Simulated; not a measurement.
# Eu2K2S4, PBE +U: a self-consistent calculation at fixed positions

Program: an electronic-structure code (development build), plane waves with its own PAW datasets. The cell matches entry 2105800 of the Crystallography Open Database, at 1.006 times its volume per atom.

## Input

Lengths are in Å, energies in eV and positions fractional. Keys for the starting density, mixing and convergence are left out.

```yaml
crystal:
  lattice:
    - [0.0, 2.37060474, 14.57552606]
    - [-2.05300318, -1.18530237, 14.57552606]
    - [2.05300318, -1.18530237, 14.57552606]
  atoms:
    - { symbol: Eu, position: [0.25, 0.25, 0.25], spin: 7.0 }
    - { symbol: Eu, position: [0.75, 0.75, 0.75], spin: -7.0 }
    - { symbol: K, position: [0.0, 0.0, 0.0] }
    - { symbol: K, position: [0.5, 0.5, 0.5] }
    - { symbol: S, position: [0.11768, 0.11768, 0.11768] }
    - { symbol: S, position: [0.61768, 0.61768, 0.61768] }
    - { symbol: S, position: [0.38232, 0.38232, 0.38232] }
    - { symbol: S, position: [0.88232, 0.88232, 0.88232] }
kpoints:
  mp_grid: { grid: [5, 5, 5], shift: [0.0, 0.0, 0.0] }
magnetization:
  spin_polarized: true
scf:
  occupations: { method: fermi_dirac }
hamiltonian:
  pseudopotentials: { kind: paw }
  xc: pbe
  hubbard:
    projectors: all-electron-ortho-atomic
    sites: [{ species: Eu, l: f, u_eff: 4.79 }]
basis:
  ecutwfc: 420
```

## Result

- Free energy: -24228.2219 eV per cell, -3028.5277 eV per atom (its zero depends on the PAW datasets)
- Energy extrapolated to zero smearing: -24228.1761 eV per cell
- Valence electrons: 76
- k-points at the start of the run: 63 (the crystal's symmetry wasn't imposed)
- Spin: collinear
- Total spin moment of the cell: about 0.0 μB

Electrons near each atom are the smooth valence density's integral over a sphere (radii in Å: Eu 1.40, K 1.40, S 1.32). The spheres may overlap, only waves up to 11 Å⁻¹ are summed, and the values aren't ionic charges. The spin moments are the program's own, from other spheres that don't overlap.

| Atom | Electrons | Spin moment, μB |
|---|---|---|
| Eu 1 | 14.68 | 6.24 |
| Eu 2 | 14.68 | -6.24 |
| K 3 | 7.85 | 0.00 |
| K 4 | 7.85 | 0.00 |
| S 5 | 5.36 | 0.13 |
| S 6 | 5.36 | -0.13 |
| S 7 | 5.36 | 0.13 |
| S 8 | 5.36 | -0.13 |

Long-wave Fourier components of the smooth valence density, as its integral over the cell times exp(-iG·r), in electrons:

| h k l | d, Å | Re | Im |
|---|---|---|---|
| 2 2 2 | 7.288 | -20.1 | 0.00 |
| 4 4 4 | 3.644 | 21.8 | 0.00 |
| 0 1 1 | 3.510 | -8.88 | 0.00 |
| 1 1 0 | 3.510 | -8.88 | 0.00 |
| 1 0 1 | 3.510 | -8.88 | 0.00 |
| 2 1 1 | 3.381 | 19.5 | 0.00 |
| 1 2 1 | 3.381 | 19.5 | 0.00 |
| 1 1 2 | 3.381 | 19.5 | 0.00 |
| 2 3 3 | 2.981 | 39.1 | 0.00 |
| 3 3 2 | 2.981 | 39.1 | 0.00 |
| 3 2 3 | 2.981 | 39.1 | 0.00 |
| 4 3 3 | 2.759 | -4.35 | 0.00 |
| 3 4 3 | 2.759 | -4.35 | 0.00 |
| 3 3 4 | 2.759 | -4.35 | 0.00 |

This state isn't known to be the ground state.
